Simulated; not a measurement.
# PtLuAu, PBE: a self-consistent calculation at fixed positions

Program: an electronic-structure code (development build), plane waves with its own PAW datasets. The cell is a known structure type with other elements put in, then strained and with its atoms displaced. It was generated, and needn't be a real material.

## Input

Lengths are in Å, energies in eV and positions fractional. Keys for the starting density, mixing and convergence are left out.

```yaml
crystal:
  lattice:
    - [0.064434, 3.240815, 3.328847]
    - [3.268123, 0.104481, 3.2888]
    - [3.236902, 3.169547, 0.135702]
  atoms:
    - { symbol: Pt, position: [0.950046, 0.031048, 0.053047] }
    - { symbol: Lu, position: [0.500832, 0.413257, 0.497295] }
    - { symbol: Au, position: [0.200702, 0.24137, 0.288983] }
kpoints:
  mp_grid: { grid: [5, 5, 5], shift: [0.5, 0.5, 0.5] }
magnetization:
  spin_polarized: false
scf:
  occupations: { method: fermi_dirac }
  lower_state_search: "off"
hamiltonian:
  pseudopotentials: { kind: paw }
  xc: pbe
basis:
  ecutwfc: 420
```

## Result

- Free energy: -40406.2704 eV per cell, -13468.7568 eV per atom (its zero depends on the PAW datasets)
- Energy extrapolated to zero smearing: -40406.2483 eV per cell
- Valence electrons: 62
- k-points at the start of the run: 63
- Spin: not polarised

Electrons near each atom are the smooth valence density's integral over a sphere (radii in Å: Pt 1.40, Lu 1.40, Au 1.40). The spheres may overlap, only waves up to 11 Å⁻¹ are summed, and the values aren't ionic charges.

| Atom | Electrons |
|---|---|
| Pt 1 | 17.02 |
| Lu 2 | 23.02 |
| Au 3 | 18.13 |

Long-wave Fourier components of the smooth valence density, as its integral over the cell times exp(-iG·r), in electrons:

| h k l | d, Å | Re | Im |
|---|---|---|---|
| 1 1 1 | 3.816 | -5.26 | 0.76 |
| 1 0 0 | 3.717 | -2.68 | -8.95 |
| 0 1 0 | 3.653 | -3.03 | -25.9 |
| 0 0 1 | 3.608 | -10.2 | -17.5 |
| 1 1 0 | 3.236 | 15.2 | 6.13 |
| 0 1 1 | 3.219 | 12.9 | 5.99 |
| 1 0 1 | 3.149 | 16.8 | -0.81 |
| 2 1 1 | 2.321 | 28.3 | 12.0 |
| 1 2 1 | 2.316 | 22.5 | 11.1 |
| 1 1 2 | 2.262 | 26.8 | 2.51 |
| 1 0 -1 | 2.250 | 27.3 | 8.77 |
| 1 -1 0 | 2.241 | 26.7 | -1.46 |
| 0 1 -1 | 2.198 | 27.1 | 10.4 |
| 2 2 1 | 1.994 | 3.81 | -17.9 |

This state isn't known to be the ground state.
